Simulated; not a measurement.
# Se6YSr2Ni, PBEsol: a self-consistent calculation at fixed positions

Program: an electronic-structure code (development build), plane waves with its own PAW datasets. The cell is a known structure type with other elements put in, at an estimated volume. It was generated, and needn't be a real material.

## Input

Lengths are in Å, energies in eV and positions fractional. Keys for the starting density, mixing and convergence are left out.

```yaml
crystal:
  lattice:
    - [0.0, 6.891098, 0.0]
    - [6.891098, 0.0, 0.0]
    - [3.445549, 3.445549, -4.906331]
  atoms:
    - { symbol: Se, position: [0.227, 0.289, 0.0] }
    - { symbol: Se, position: [0.289, 0.773, 0.0] }
    - { symbol: Se, position: [0.773, 0.711, 0.0] }
    - { symbol: Se, position: [0.711, 0.227, 0.0] }
    - { symbol: Se, position: [0.255, 0.255, 0.49] }
    - { symbol: Se, position: [0.745, 0.745, 0.51] }
    - { symbol: "Y", position: [0.5, 0.5, 0.0] }
    - { symbol: Sr, position: [0.75, 0.25, 0.5] }
    - { symbol: Sr, position: [0.25, 0.75, 0.5] }
    - { symbol: Ni, position: [0.0, 0.0, 0.0] }
kpoints:
  mp_grid: { grid: [3, 3, 4], shift: [0.5, 0.5, 0.5] }
magnetization:
  spin_polarized: false
scf:
  occupations: { method: gaussian, width: 0.169 }
  lower_state_search: "off"
hamiltonian:
  pseudopotentials: { kind: paw }
  xc: pbesol
basis:
  ecutwfc: 420
```

## Result

- Free energy: -49136.6433 eV per cell, -4913.6643 eV per atom (its zero depends on the PAW datasets)
- Energy extrapolated to zero smearing: -49136.6004 eV per cell
- Valence electrons: 145
- k-points at the start of the run: 18
- Spin: not polarised

Electrons near each atom are the smooth valence density's integral over a sphere (radii in Å: Se 1.40, Y 1.40, Sr 1.40, Ni 1.38). The spheres may overlap, only waves up to 11 Å⁻¹ are summed, and the values aren't ionic charges.

| Atom | Electrons |
|---|---|
| Se 1 | 15.12 |
| Se 2 | 15.12 |
| Se 3 | 15.12 |
| Se 4 | 15.12 |
| Se 5 | 15.11 |
| Se 6 | 15.11 |
| Y 7 | 10.00 |
| Sr 8 | 7.96 |
| Sr 9 | 7.96 |
| Ni 10 | 17.54 |

Long-wave Fourier components of the smooth valence density, as its integral over the cell times exp(-iG·r), in electrons:

| h k l | d, Å | Re | Im |
|---|---|---|---|
| 0 1 0 | 5.639 | 4.06 | 0.00 |
| 0 1 1 | 5.639 | 4.06 | 0.00 |
| 1 0 0 | 5.639 | 4.06 | 0.00 |
| 1 0 1 | 5.639 | 4.06 | 0.00 |
| 0 0 1 | 4.906 | 37.5 | 0.00 |
| 1 1 1 | 4.873 | 35.4 | 0.00 |
| 1 -1 0 | 4.873 | 35.4 | 0.00 |
| 1 1 0 | 3.457 | 5.84 | 0.00 |
| 1 1 2 | 3.457 | 5.84 | 0.00 |
| 1 -1 1 | 3.457 | 5.84 | 0.00 |
| 1 -1 -1 | 3.457 | 5.84 | 0.00 |
| 0 2 1 | 3.446 | 11.2 | 0.00 |
| 2 0 1 | 3.446 | 11.2 | 0.00 |
| 0 1 2 | 2.955 | 8.14 | 0.00 |

This state isn't known to be the ground state.
